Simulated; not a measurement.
# Fe4O4Ag2, PBE +U: a self-consistent calculation at fixed positions

Program: an electronic-structure code (development build), plane waves with its own PAW datasets. The cell is a known structure type with other elements put in, then strained and with its atoms displaced. It was generated, and needn't be a real material.

## Input

Lengths are in Å, energies in eV and positions fractional. Keys for the starting density, mixing and convergence are left out.

```yaml
crystal:
  lattice:
    - [2.479223, 3.804253, 2.846528]
    - [5.331861, 0.013612, -0.021401]
    - [-2.459718, 3.807023, -2.867094]
  atoms:
    - { symbol: Fe, position: [0.009885, 0.497733, 0.495396], spin: 4.0 }
    - { symbol: Fe, position: [0.999018, 0.003172, 0.507247], spin: -4.0 }
    - { symbol: O, position: [0.643886, 0.859769, 0.738871], spin: 0.0 }
    - { symbol: O, position: [0.250617, 0.633028, 0.146978], spin: 0.0 }
    - { symbol: O, position: [0.360193, 0.136041, 0.251772], spin: 0.0 }
    - { symbol: O, position: [0.751572, 0.368, 0.865413], spin: 0.0 }
    - { symbol: Ag, position: [0.38181, 0.74039, 0.86826], spin: 0.0 }
    - { symbol: Ag, position: [0.624501, 0.254506, 0.13025], spin: 0.0 }
    - { symbol: Fe, position: [0.50043, 0.994161, 0.501594], spin: 4.0 }
    - { symbol: Fe, position: [0.998915, 0.500745, 0.004905], spin: -4.0 }
kpoints:
  mp_grid: { grid: [4, 5, 4], shift: [0.0, 0.0, 0.0] }
magnetization:
  spin_polarized: true
scf:
  occupations: { method: cold, width: 0.0337 }
hamiltonian:
  pseudopotentials: { kind: paw }
  xc: pbe
  hubbard:
    projectors: all-electron-ortho-atomic
    sites:
      - { species: Fe, l: d, u_eff: 2.98 }
      - { species: O, l: p, u_eff: 4.09 }
basis:
  ecutwfc: 420
```

## Result

- Free energy: -35352.3558 eV per cell, -3535.2356 eV per atom (its zero depends on the PAW datasets)
- Energy extrapolated to zero smearing: -35352.3558 eV per cell
- Valence electrons: 126
- k-points at the start of the run: 42
- Spin: collinear
- Total spin moment of the cell: about 0.0 μB

Electrons near each atom are the smooth valence density's integral over a sphere (radii in Å: Fe 1.40, O 0.95, Ag 1.40). The spheres may overlap, only waves up to 11 Å⁻¹ are summed, and the values aren't ionic charges. The spin moments are the program's own, from other spheres that don't overlap.

| Atom | Electrons | Spin moment, μB |
|---|---|---|
| Fe 1 | 16.11 | -2.78 |
| Fe 2 | 16.00 | 2.83 |
| O 3 | 5.91 | 0.03 |
| O 4 | 5.89 | -0.02 |
| O 5 | 5.90 | 0.00 |
| O 6 | 5.92 | -0.01 |
| Ag 7 | 18.51 | 0.00 |
| Ag 8 | 18.56 | 0.00 |
| Fe 9 | 16.30 | 2.66 |
| Fe 10 | 16.19 | -2.74 |

Long-wave Fourier components of the smooth valence density, as its integral over the cell times exp(-iG·r), in electrons:

| h k l | d, Å | Re | Im |
|---|---|---|---|
| 0 0 1 | 4.591 | 0.60 | -0.23 |
| 1 0 0 | 4.568 | -2.30 | -0.10 |
| 1 1 0 | 4.369 | -7.06 | -0.20 |
| 0 1 -1 | 4.350 | -7.65 | -1.76 |
| 0 1 0 | 4.048 | -1.60 | 0.19 |
| 1 0 1 | 3.806 | -14.7 | 0.67 |
| 1 1 -1 | 3.765 | -0.41 | -1.26 |
| 1 0 -1 | 2.867 | -10.8 | 1.46 |
| 1 1 1 | 2.783 | 32.4 | 0.63 |
| 1 -1 1 | 2.762 | -31.7 | 0.07 |
| 0 1 -2 | 2.677 | 12.5 | 1.29 |
| 2 1 0 | 2.676 | -12.5 | 1.70 |
| 1 2 -1 | 2.659 | 11.5 | 1.81 |
| 0 1 1 | 2.469 | -41.3 | 0.54 |

This state isn't known to be the ground state.
